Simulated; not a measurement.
# Rh2Pb4, r2SCAN: a self-consistent calculation at fixed positions

Program: an electronic-structure code (development build), plane waves with its own PAW datasets. The cell is strained, with displaced atoms. It was generated, and needn't be a real material.

## Input

Lengths are in Å, energies in eV and positions fractional. Keys for the starting density, mixing and convergence are left out.

```yaml
crystal:
  lattice:
    - [-3.346035, 3.381061, 3.008196]
    - [3.273597, -3.341847, 2.881321]
    - [3.305861, 3.301673, -2.963635]
  atoms:
    - { symbol: Rh, position: [0.219124, 0.195658, 0.946443] }
    - { symbol: Rh, position: [0.746844, 0.677115, 0.979178] }
    - { symbol: Pb, position: [0.607025, 0.16145, 0.804395] }
    - { symbol: Pb, position: [0.15393, 0.317629, 0.495137] }
    - { symbol: Pb, position: [0.375478, 0.83704, 0.161573] }
    - { symbol: Pb, position: [0.849151, 0.665035, 0.520769] }
kpoints:
  mp_grid: { grid: [4, 4, 4], shift: [0.0, 0.0, 0.0] }
magnetization:
  spin_polarized: false
scf:
  occupations: { method: fermi_dirac }
  lower_state_search: "off"
hamiltonian:
  pseudopotentials: { kind: paw }
  xc: r2scan
basis:
  ecutwfc: 500
```

## Result

- Free energy: -60513.1915 eV per cell, -10085.5319 eV per atom (its zero depends on the PAW datasets)
- Energy extrapolated to zero smearing: -60513.1484 eV per cell
- Valence electrons: 90
- k-points at the start of the run: 36
- Spin: not polarised

Electrons near each atom are the smooth valence density's integral over a sphere (radii in Å: Rh 1.40, Pb 1.40). The spheres may overlap, only waves up to 11 Å⁻¹ are summed, and the values aren't ionic charges.

| Atom | Electrons |
|---|---|
| Rh 1 | 16.42 |
| Rh 2 | 16.45 |
| Pb 3 | 12.31 |
| Pb 4 | 12.11 |
| Pb 5 | 12.09 |
| Pb 6 | 12.19 |

Long-wave Fourier components of the smooth valence density, as the integral over the cell of the density times exp(-iG·r), in electrons:

| h k l | d, Å | Re | Im |
|---|---|---|---|
| 1 -1 0 | 4.716 | 16.0 | -9.65 |
| 0 0 1 | 4.660 | 15.2 | 8.46 |
| 1 0 0 | 4.447 | -1.09 | -0.67 |
| 1 0 -1 | 4.442 | -5.17 | -0.64 |
| 0 1 -1 | 4.389 | -4.51 | 1.49 |
| 0 1 0 | 4.334 | -0.19 | -1.07 |
| 1 -1 1 | 3.341 | 13.7 | -1.02 |
| 1 -1 -1 | 3.289 | 0.33 | -11.0 |
| 1 1 -1 | 2.944 | 8.36 | -5.02 |
| 2 -1 0 | 2.693 | 29.5 | -0.57 |
| 2 -1 -1 | 2.678 | -10.8 | -0.69 |
| 1 0 1 | 2.648 | -16.8 | -0.25 |
| 0 1 -2 | 2.647 | -25.4 | 1.86 |
| 1 0 -2 | 2.645 | 16.1 | -0.70 |

This state isn't known to be the ground state.
